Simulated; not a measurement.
# Co5Gd, PBE: a self-consistent calculation at fixed positions

Program: an electronic-structure code (development build), plane waves with its own PAW datasets. The cell is strained, with displaced atoms. It was generated, and needn't be a real material.

## Input

Lengths are in Å, energies in eV and positions fractional. Keys for the starting density, mixing and convergence are left out.

```yaml
crystal:
  lattice:
    - [2.476204, 4.256452, 0.021732]
    - [-2.402302, 4.213785, -0.003666]
    - [0.020332, 0.00835, 3.871776]
  atoms:
    - { symbol: Co, position: [0.530363, 0.449216, 0.471916] }
    - { symbol: Co, position: [0.489114, 0.983971, 0.501617] }
    - { symbol: Co, position: [0.018352, 0.503577, 0.46292] }
    - { symbol: Co, position: [0.344782, 0.302164, 0.023567] }
    - { symbol: Co, position: [0.680246, 0.687346, 0.969042] }
    - { symbol: Gd, position: [0.00964, 0.999267, 0.984846] }
kpoints:
  mp_grid: { grid: [4, 4, 5], shift: [0.0, 0.0, 0.0] }
magnetization:
  spin_polarized: false
scf:
  occupations: { method: fermi_dirac }
  lower_state_search: "off"
hamiltonian:
  pseudopotentials: { kind: paw }
  xc: pbe
basis:
  ecutwfc: 420
```

## Result

- Free energy: -34955.5326 eV per cell, -5825.9221 eV per atom (its zero depends on the PAW datasets)
- Energy extrapolated to zero smearing: -34955.0043 eV per cell
- Valence electrons: 103
- k-points at the start of the run: 42
- Spin: not polarised

Electrons near each atom are the smooth valence density's integral over a sphere (radii in Å: Co 1.39, Gd 1.40). The spheres may overlap, only waves up to 11 Å⁻¹ are summed, and the values aren't ionic charges.

| Atom | Electrons |
|---|---|
| Co 1 | 16.96 |
| Co 2 | 17.15 |
| Co 3 | 17.05 |
| Co 4 | 17.18 |
| Co 5 | 17.03 |
| Gd 6 | 15.98 |

Long-wave Fourier components of the smooth valence density, as its integral over the cell times exp(-iG·r), in electrons:

| h k l | d, Å | Re | Im |
|---|---|---|---|
| 1 0 0 | 4.259 | -15.2 | 0.40 |
| 1 1 0 | 4.235 | -19.4 | 1.50 |
| 0 1 0 | 4.195 | -10.7 | -3.03 |
| 0 0 1 | 3.872 | -1.21 | -3.73 |
| 1 0 1 | 2.881 | 6.87 | 0.32 |
| 1 1 1 | 2.863 | 10.5 | 0.09 |
| 0 1 -1 | 2.855 | 17.3 | -3.67 |
| 1 1 -1 | 2.852 | 2.53 | -1.91 |
| 1 0 -1 | 2.849 | 13.8 | 0.04 |
| 0 1 1 | 2.836 | 8.07 | 7.59 |
| 2 1 0 | 2.462 | 19.2 | 2.37 |
| 1 -1 0 | 2.439 | 17.8 | -7.00 |
| 1 2 0 | 2.425 | 19.6 | -10.2 |
| 2 0 0 | 2.130 | 26.0 | -3.93 |

This state isn't known to be the ground state.
